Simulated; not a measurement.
# F2Eu2Ni2Se2, a composed functional: a self-consistent calculation at fixed positions

Program: an electronic-structure code (development build), plane waves with its own PAW datasets. The cell is a known structure type with other elements put in, at an estimated volume. It was generated, and needn't be a real material.

## Input

Lengths are in Å, energies in eV and positions fractional. Keys for the starting density, mixing and convergence are left out.

```yaml
crystal:
  lattice:
    - [3.99135668, 0.0, 0.0]
    - [0.0, 3.99135668, 0.0]
    - [0.0, 0.0, 8.73469399]
  atoms:
    - { symbol: F, position: [0.25, 0.75, 0.5] }
    - { symbol: F, position: [0.75, 0.25, 0.5] }
    - { symbol: Eu, position: [0.25, 0.25, 0.1708] }
    - { symbol: Eu, position: [0.75, 0.75, 0.8292] }
    - { symbol: Ni, position: [0.25, 0.75, 0.0] }
    - { symbol: Ni, position: [0.75, 0.25, 0.0] }
    - { symbol: Se, position: [0.25, 0.25, 0.6646] }
    - { symbol: Se, position: [0.75, 0.75, 0.3354] }
kpoints:
  mp_grid: { grid: [5, 5, 2], shift: [0.0, 0.0, 0.5] }
magnetization:
  spin_polarized: false
scf:
  occupations: { method: fermi_dirac }
  lower_state_search: "off"
hamiltonian:
  pseudopotentials: { kind: paw }
  xc: { exchange: { b88: 0.79, rpw86: 0.21 }, correlation: lyp }
basis:
  ecutwfc: 420
```

## Result

- Free energy: -41872.0599 eV per cell, -5234.0075 eV per atom (its zero depends on the PAW datasets)
- Energy extrapolated to zero smearing: -41871.4099 eV per cell
- Valence electrons: 116
- k-points at the start of the run: 6
- Spin: not polarised

Electrons near each atom are the smooth valence density's integral over a sphere (radii in Å: F 0.96, Eu 1.40, Ni 1.38, Se 1.40). The spheres may overlap, only waves up to 11 Å⁻¹ are summed, and the values aren't ionic charges.

| Atom | Electrons |
|---|---|
| F 1 | 6.61 |
| F 2 | 6.61 |
| Eu 3 | 15.08 |
| Eu 4 | 15.08 |
| Ni 5 | 17.84 |
| Ni 6 | 17.84 |
| Se 7 | 14.70 |
| Se 8 | 14.70 |

Long-wave Fourier components of the smooth valence density, as its integral over the cell times exp(-iG·r), in electrons:

| h k l | d, Å | Re | Im |
|---|---|---|---|
| 0 0 1 | 8.735 | 20.4 | 0.00 |
| 0 0 2 | 4.367 | 17.7 | 0.00 |
| 0 1 1 | 3.630 | 1.24 | 0.00 |
| 0 1 -1 | 3.630 | -1.24 | 0.00 |
| 1 0 1 | 3.630 | 1.24 | 0.00 |
| 1 0 -1 | 3.630 | -1.24 | 0.00 |
| 0 1 2 | 2.946 | -34.7 | 0.00 |
| 0 1 -2 | 2.946 | 34.7 | 0.00 |
| 1 0 2 | 2.946 | -34.7 | 0.00 |
| 1 0 -2 | 2.946 | 34.7 | 0.00 |
| 0 0 3 | 2.912 | 18.6 | 0.00 |
| 1 1 0 | 2.822 | -1.80 | 0.00 |
| 1 -1 0 | 2.822 | 1.80 | 0.00 |
| 1 1 1 | 2.686 | 17.3 | 0.00 |

A later search on this cell and these settings reached a state 11 meV per atom lower, so the state above isn't the ground state.
